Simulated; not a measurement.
# NiO2H2, a composed functional: a self-consistent calculation at fixed positions

Program: an electronic-structure code (development build), plane waves with its own PAW datasets. The cell matches entry 1548811 of the Crystallography Open Database, at 1.032 times its volume per atom.

## Input

Lengths are in Å, energies in eV and positions fractional. Keys for the starting density, mixing and convergence are left out.

```yaml
crystal:
  lattice:
    - [3.160248, 0.0, 0.0]
    - [-1.580124, 2.736857, 0.0]
    - [0.0, 0.0, 4.655272]
  atoms:
    - { symbol: Ni, position: [0.0, 0.0, 0.0] }
    - { symbol: O, position: [0.3333, 0.6667, 0.2153] }
    - { symbol: O, position: [0.6667, 0.3333, 0.7847] }
    - { symbol: H, position: [0.3333, 0.6667, 0.4537] }
    - { symbol: H, position: [0.6667, 0.3333, 0.5463] }
kpoints:
  mp_grid: { grid: [4, 4, 2], shift: [0, 0, 0] }
magnetization:
  spin_polarized: false
scf:
  occupations: { method: fermi_dirac }
hamiltonian:
  pseudopotentials: { kind: paw }
  xc:
    exchange: pbe
    correlation: pbe
    exx: { coeff: 0.384, omega: 0.227 }
basis:
  ecutwfc: 420
```

## Result

The hybrid ran on the mesh above. Its free energy and density were then corrected to a 7×7×4 mesh, by adding the change that a PBE run showed between the two meshes.

- Free energy: -7001.1619 eV per cell, -1400.2324 eV per atom (its zero depends on the PAW datasets)
- Valence electrons: 32
- k-points at the start of the run: 14
- Spin: not polarised

Electrons near each atom are the smooth valence density's integral over a sphere (radii in Å: Ni 1.38, O 0.95, H 0.66). The spheres may overlap, only waves up to 11 Å⁻¹ are summed, and the values aren't ionic charges.

| Atom | Electrons |
|---|---|
| Ni 1 | 17.57 |
| O 2 | 5.78 |
| O 3 | 5.78 |
| H 4 | 0.76 |
| H 5 | 0.76 |

Long-wave Fourier components of the smooth valence density, as its integral over the cell times exp(-iG·r), in electrons:

| h k l | d, Å | Re | Im |
|---|---|---|---|
| 0 0 1 | 4.655 | 16.6 | 0.00 |
| 0 1 0 | 2.737 | 8.24 | 0.00 |
| 1 0 0 | 2.737 | 8.24 | 0.00 |
| 1 -1 0 | 2.737 | 8.29 | 0.00 |
| 0 1 1 | 2.359 | 17.8 | 0.00 |
| 0 1 -1 | 2.359 | 5.01 | 0.00 |
| 1 0 1 | 2.359 | 5.01 | 0.00 |
| 1 0 -1 | 2.359 | 17.8 | 0.00 |
| 1 -1 1 | 2.359 | 18.1 | 0.00 |
| 1 -1 -1 | 2.359 | 4.92 | 0.00 |
| 0 0 2 | 2.328 | 5.60 | 0.00 |
| 0 1 2 | 1.773 | 12.9 | 0.00 |
| 0 1 -2 | 1.773 | 10.1 | 0.00 |
| 1 0 2 | 1.773 | 10.1 | 0.00 |

A later search on this cell and these settings reached a state 196 meV per atom lower, so the state above isn't the ground state.
